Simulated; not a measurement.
# SmRh3B2, PBE +U: a self-consistent calculation at fixed positions

Program: an electronic-structure code (development build), plane waves with its own PAW datasets. The cell is strained, with displaced atoms. It was generated, and needn't be a real material.

## Input

Lengths are in Å, energies in eV and positions fractional. Keys for the starting density, mixing and convergence are left out.

```yaml
crystal:
  lattice:
    - [5.334195, 0.0274, -0.114676]
    - [-2.643368, 4.591584, 0.118672]
    - [-0.065703, 0.040578, 3.128351]
  atoms:
    - { symbol: Sm, position: [0.996983, 0.995754, 0.049502], spin: 5.0 }
    - { symbol: Rh, position: [0.494333, 0.981158, 0.511232], spin: 1.0 }
    - { symbol: Rh, position: [0.474953, 0.466692, 0.504473], spin: 1.0 }
    - { symbol: Rh, position: [0.00506, 0.500934, 0.526137], spin: 1.0 }
    - { symbol: B, position: [0.326259, 0.676063, 0.041143] }
    - { symbol: B, position: [0.677036, 0.319716, 0.025651] }
kpoints:
  mp_grid: { grid: [4, 4, 6], shift: [0.0, 0.0, 0.5] }
magnetization:
  spin_polarized: true
scf:
  occupations: { method: fermi_dirac }
hamiltonian:
  pseudopotentials: { kind: paw }
  xc: pbe
  hubbard:
    projectors: all-electron-ortho-atomic
    sites: [{ species: Sm, l: f, u_eff: 7.01 }]
basis:
  ecutwfc: 420
```

## Result

- Free energy: -27767.0627 eV per cell, -4627.8438 eV per atom (its zero depends on the PAW datasets)
- Energy extrapolated to zero smearing: -27767.0226 eV per cell
- Valence electrons: 73
- k-points at the start of the run: 48
- Spin: collinear
- Total spin moment of the cell: about 5.1 μB

Electrons near each atom are the smooth valence density's integral over a sphere (radii in Å: Sm 1.40, Rh 1.40, B 1.15). The spheres may overlap, only waves up to 11 Å⁻¹ are summed, and the values aren't ionic charges. The spin moments are the program's own, from other spheres that don't overlap.

| Atom | Electrons | Spin moment, μB |
|---|---|---|
| Sm 1 | 13.76 | 5.07 |
| Rh 2 | 16.84 | -0.03 |
| Rh 3 | 16.67 | -0.03 |
| Rh 4 | 16.80 | -0.03 |
| B 5 | 3.18 | 0.00 |
| B 6 | 3.02 | 0.00 |

Eigenvalues of the Hubbard occupation matrices (spin up; spin down):

- Sm 1 4f: 0.03 0.03 1.00 1.00 1.00 1.00 1.00; 0.00 0.00 0.00 0.01 0.01 0.01 0.01

Long-wave Fourier components of the smooth valence density, as its integral over the cell times exp(-iG·r), in electrons:

| h k l | d, Å | Re | Im |
|---|---|---|---|
| 1 0 0 | 4.636 | -3.73 | -2.88 |
| 0 1 0 | 4.604 | -3.63 | -0.86 |
| 1 -1 0 | 4.591 | -4.51 | 0.76 |
| 0 0 1 | 3.125 | -21.7 | -0.49 |
| 1 1 0 | 2.673 | -0.52 | 2.64 |
| 2 -1 0 | 2.665 | 0.00 | -0.90 |
| 1 -2 0 | 2.647 | 0.43 | 3.89 |
| 1 -1 -1 | 2.646 | 15.2 | 3.40 |
| 1 0 -1 | 2.620 | 15.4 | 3.69 |
| 0 1 1 | 2.618 | 15.4 | -2.25 |
| 1 0 1 | 2.563 | 15.2 | 0.84 |
| 0 1 -1 | 2.554 | 14.8 | 4.05 |
| 1 -1 1 | 2.525 | 14.4 | -4.31 |
| 2 0 0 | 2.318 | 29.4 | 2.85 |

A later search on this cell and these settings reached a lower state, so the state above isn't the ground state. An open f shell has many self-consistent states, and a run often ends in a higher one.
